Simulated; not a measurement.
# Tl4Pb2CdS9, r2SCAN: a self-consistent calculation at fixed positions

Program: an electronic-structure code (development build), plane waves with its own PAW datasets. The cell is a known structure type with other elements put in, then strained and with its atoms displaced. It was generated, and needn't be a real material.

## Input

Lengths are in Å, energies in eV and positions fractional. Keys for the starting density, mixing and convergence are left out.

```yaml
crystal:
  lattice:
    - [0.023561, 4.035104, -0.021138]
    - [6.522689, -1.978911, 0.023651]
    - [2.550208, 0.09392, -14.767397]
  atoms:
    - { symbol: Tl, position: [0.723861, 0.480979, 0.874283] }
    - { symbol: Tl, position: [0.276262, 0.518855, 0.12227] }
    - { symbol: Tl, position: [0.370072, 0.692247, 0.55959] }
    - { symbol: Tl, position: [0.667926, 0.30664, 0.4434] }
    - { symbol: Pb, position: [0.043518, 0.079612, 0.690574] }
    - { symbol: Pb, position: [0.960093, 0.907859, 0.316164] }
    - { symbol: Cd, position: [0.030436, 0.015224, 0.997213] }
    - { symbol: S, position: [0.639369, 0.256171, 0.041809] }
    - { symbol: S, position: [0.370283, 0.729822, 0.965493] }
    - { symbol: S, position: [0.14928, 0.227723, 0.840687] }
    - { symbol: S, position: [0.886086, 0.773822, 0.152765] }
    - { symbol: S, position: [0.998968, 0.992092, 0.494543] }
    - { symbol: S, position: [0.67865, 0.41097, 0.605207] }
    - { symbol: S, position: [0.313556, 0.581757, 0.386212] }
    - { symbol: S, position: [0.377834, 0.80458, 0.735026] }
    - { symbol: S, position: [0.6049, 0.184816, 0.278285] }
kpoints:
  mp_grid: { grid: [5, 3, 2], shift: [0.5, 0.5, 0.5] }
magnetization:
  spin_polarized: false
scf:
  occupations: { method: gaussian, width: 0.0184 }
  lower_state_search: "off"
hamiltonian:
  pseudopotentials: { kind: paw }
  xc: r2scan
basis:
  ecutwfc: 500
```

## Result

- Free energy: -86100.3312 eV per cell, -5381.2707 eV per atom (its zero depends on the PAW datasets)
- Energy extrapolated to zero smearing: -86100.3305 eV per cell
- Valence electrons: 154
- k-points at the start of the run: 15
- Spin: not polarised

Electrons near each atom are the smooth valence density's integral over a sphere (radii in Å: Tl 1.40, Pb 1.40, Cd 1.40, S 1.32). The spheres may overlap, only waves up to 11 Å⁻¹ are summed, and the values aren't ionic charges.

| Atom | Electrons |
|---|---|
| Tl 1 | 11.14 |
| Tl 2 | 11.17 |
| Tl 3 | 11.17 |
| Tl 4 | 11.19 |
| Pb 5 | 11.95 |
| Pb 6 | 11.93 |
| Cd 7 | 18.66 |
| S 8 | 5.22 |
| S 9 | 5.23 |
| S 10 | 5.33 |
| S 11 | 5.25 |
| S 12 | 5.25 |
| S 13 | 5.26 |
| S 14 | 5.23 |
| S 15 | 5.19 |
| S 16 | 5.20 |

Long-wave Fourier components of the smooth valence density, as its integral over the cell times exp(-iG·r), in electrons:

| h k l | d, Å | Re | Im |
|---|---|---|---|
| 0 0 1 | 14.772 | 5.02 | 0.46 |
| 0 0 2 | 7.386 | 21.0 | 1.80 |
| 0 1 0 | 6.441 | 9.31 | -0.80 |
| 0 1 1 | 6.305 | 8.53 | -1.25 |
| 0 1 -1 | 5.571 | -2.15 | -1.91 |
| 0 1 2 | 5.317 | 5.93 | -0.66 |
| 0 0 3 | 4.924 | 15.0 | -2.11 |
| 0 1 -2 | 4.495 | -10.7 | -2.90 |
| 0 1 3 | 4.274 | 28.8 | -1.36 |
| 1 0 0 | 3.861 | 15.2 | -2.69 |
| 1 -1 0 | 3.840 | 21.7 | -1.77 |
| 1 0 1 | 3.792 | 16.7 | -5.13 |
| 1 -1 -1 | 3.753 | 14.9 | -3.10 |
| 0 0 4 | 3.693 | 2.15 | -1.70 |

This state isn't known to be the ground state.
